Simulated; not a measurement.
# Gd2B4Ru6, PBE: a self-consistent calculation at fixed positions

Program: an electronic-structure code (development build), plane waves with its own PAW datasets. The cell is disordered. It was generated, and needn't be a real material.

## Input

Lengths are in Å, energies in eV and positions fractional. Keys for the starting density, mixing and convergence are left out.

```yaml
crystal:
  lattice:
    - [5.550959, 0.544827, -0.483262]
    - [0.084234, 5.217947, 0.393667]
    - [1.156625, -0.198778, 5.835092]
  atoms:
    - { symbol: Gd, position: [0.927072, 0.982773, 0.155882] }
    - { symbol: Gd, position: [0.198799, 0.458822, 0.017433] }
    - { symbol: B, position: [0.099829, 0.340114, 0.438761] }
    - { symbol: B, position: [0.681729, 0.846541, 0.497155] }
    - { symbol: B, position: [0.036712, 0.721633, 0.489893] }
    - { symbol: B, position: [0.826859, 0.491649, 0.584595] }
    - { symbol: Ru, position: [0.422901, 0.43453, 0.573677] }
    - { symbol: Ru, position: [0.620312, 0.688089, 0.863305] }
    - { symbol: Ru, position: [0.288596, 0.019122, 0.752149] }
    - { symbol: Ru, position: [0.750669, 0.122888, 0.736793] }
    - { symbol: Ru, position: [0.431774, 0.082928, 0.294505] }
    - { symbol: Ru, position: [0.728954, 0.509519, 0.242662] }
kpoints:
  mp_grid: { grid: [3, 4, 3], shift: [0.5, 0.5, 0.0] }
magnetization:
  spin_polarized: false
scf:
  occupations: { method: fermi_dirac }
  lower_state_search: "off"
hamiltonian:
  pseudopotentials: { kind: paw }
  xc: pbe
basis:
  ecutwfc: 420
```

## Result

- Free energy: -54542.1552 eV per cell, -4545.1796 eV per atom (its zero depends on the PAW datasets)
- Energy extrapolated to zero smearing: -54541.3813 eV per cell
- Valence electrons: 144
- k-points at the start of the run: 18
- Spin: not polarised

Electrons near each atom are the smooth valence density's integral over a sphere (radii in Å: Gd 1.40, B 1.15, Ru 1.40). The spheres may overlap, only waves up to 11 Å⁻¹ are summed, and the values aren't ionic charges.

| Atom | Electrons |
|---|---|
| Gd 1 | 16.22 |
| Gd 2 | 16.13 |
| B 3 | 2.90 |
| B 4 | 3.00 |
| B 5 | 2.68 |
| B 6 | 3.34 |
| Ru 7 | 15.49 |
| Ru 8 | 15.44 |
| Ru 9 | 15.14 |
| Ru 10 | 15.29 |
| Ru 11 | 15.19 |
| Ru 12 | 15.38 |

Long-wave Fourier components of the smooth valence density, as its integral over the cell times exp(-iG·r), in electrons:

| h k l | d, Å | Re | Im |
|---|---|---|---|
| 0 0 1 | 5.916 | 7.01 | 2.93 |
| 1 0 0 | 5.538 | -16.9 | 6.01 |
| 0 1 0 | 5.201 | 1.62 | -9.90 |
| 1 0 1 | 4.263 | 19.6 | -12.6 |
| 1 1 0 | 4.002 | -4.28 | 2.38 |
| 0 1 1 | 3.971 | -1.65 | 13.3 |
| 1 0 -1 | 3.854 | 8.55 | 12.5 |
| 0 1 -1 | 3.844 | 0.45 | 5.26 |
| 1 -1 0 | 3.611 | 17.9 | -1.25 |
| 1 1 1 | 3.477 | -0.10 | 3.59 |
| 1 1 -1 | 3.173 | -6.76 | -8.03 |
| 1 -1 1 | 3.143 | -8.19 | 13.9 |
| 1 -1 -1 | 3.025 | 17.2 | 17.3 |
| 0 0 2 | 2.958 | -21.8 | -7.10 |

This state isn't known to be the ground state.
